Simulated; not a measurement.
# Sn3AuGa, HSE06: a self-consistent calculation at fixed positions

Program: an electronic-structure code (development build), plane waves with its own PAW datasets. The cell is a crystal's, with a point defect. It was generated, and needn't be a real material.

## Input

Lengths are in Å, energies in eV and positions fractional. Keys for the starting density, mixing and convergence are left out.

```yaml
crystal:
  lattice:
    - [-3.080961, 3.080252, 3.033865]
    - [3.128347, -3.124625, 3.125625]
    - [3.119026, 3.16269, -3.078239]
  atoms:
    - { symbol: Sn, position: [0.000422, 0.511942, 0.473709] }
    - { symbol: Sn, position: [0.452956, 0.990091, 0.488509] }
    - { symbol: Sn, position: [0.542356, 0.537768, 0.052128] }
    - { symbol: Au, position: [0.94, 0.982037, 0.956371] }
    - { symbol: Ga, position: [0.478007, 0.487691, 0.441435] }
kpoints:
  mp_grid: { grid: [3, 2, 2], shift: [0, 0, 0] }
magnetization:
  spin_polarized: false
scf:
  occupations: { method: fermi_dirac }
hamiltonian:
  pseudopotentials: { kind: paw }
  xc: hse06
basis:
  ecutwfc: 420
```

## Result

The hybrid ran on the mesh above. Its free energy and density were then corrected to a 4×4×4 mesh, by adding the change that a PBE run showed between the two meshes.

- Free energy: -35018.5761 eV per cell, -7003.7152 eV per atom (its zero depends on the PAW datasets)
- Valence electrons: 74
- k-points at the start of the run: 8
- Spin: not polarised

Electrons near each atom are the smooth valence density's integral over a sphere (radii in Å: Sn 1.40, Au 1.40, Ga 1.40). The spheres may overlap, only waves up to 11 Å⁻¹ are summed, and the values aren't ionic charges.

| Atom | Electrons |
|---|---|
| Sn 1 | 12.30 |
| Sn 2 | 12.25 |
| Sn 3 | 12.34 |
| Au 4 | 17.82 |
| Ga 5 | 12.43 |

Long-wave Fourier components of the smooth valence density, as its integral over the cell times exp(-iG·r), in electrons:

| h k l | d, Å | Re | Im |
|---|---|---|---|
| 0 0 1 | 4.443 | -6.45 | -5.66 |
| 0 1 0 | 4.420 | -5.95 | 4.78 |
| 0 1 -1 | 4.416 | 14.3 | -8.84 |
| 1 -1 0 | 4.388 | 15.0 | 1.09 |
| 1 0 0 | 4.353 | -6.29 | 3.71 |
| 1 0 -1 | 4.352 | 14.7 | 2.51 |
| 1 -1 -1 | 3.123 | 27.9 | 5.73 |
| 1 -1 1 | 3.121 | 26.0 | 3.93 |
| 1 1 -1 | 3.079 | 26.8 | 2.91 |
| 0 1 1 | 2.561 | 10.8 | 10.8 |
| 0 1 -2 | 2.559 | -3.22 | 0.23 |
| 1 -2 0 | 2.553 | -5.15 | 0.07 |
| 1 -2 1 | 2.551 | 9.96 | 7.32 |
| 1 0 1 | 2.547 | 8.98 | 15.4 |

This state isn't known to be the ground state.
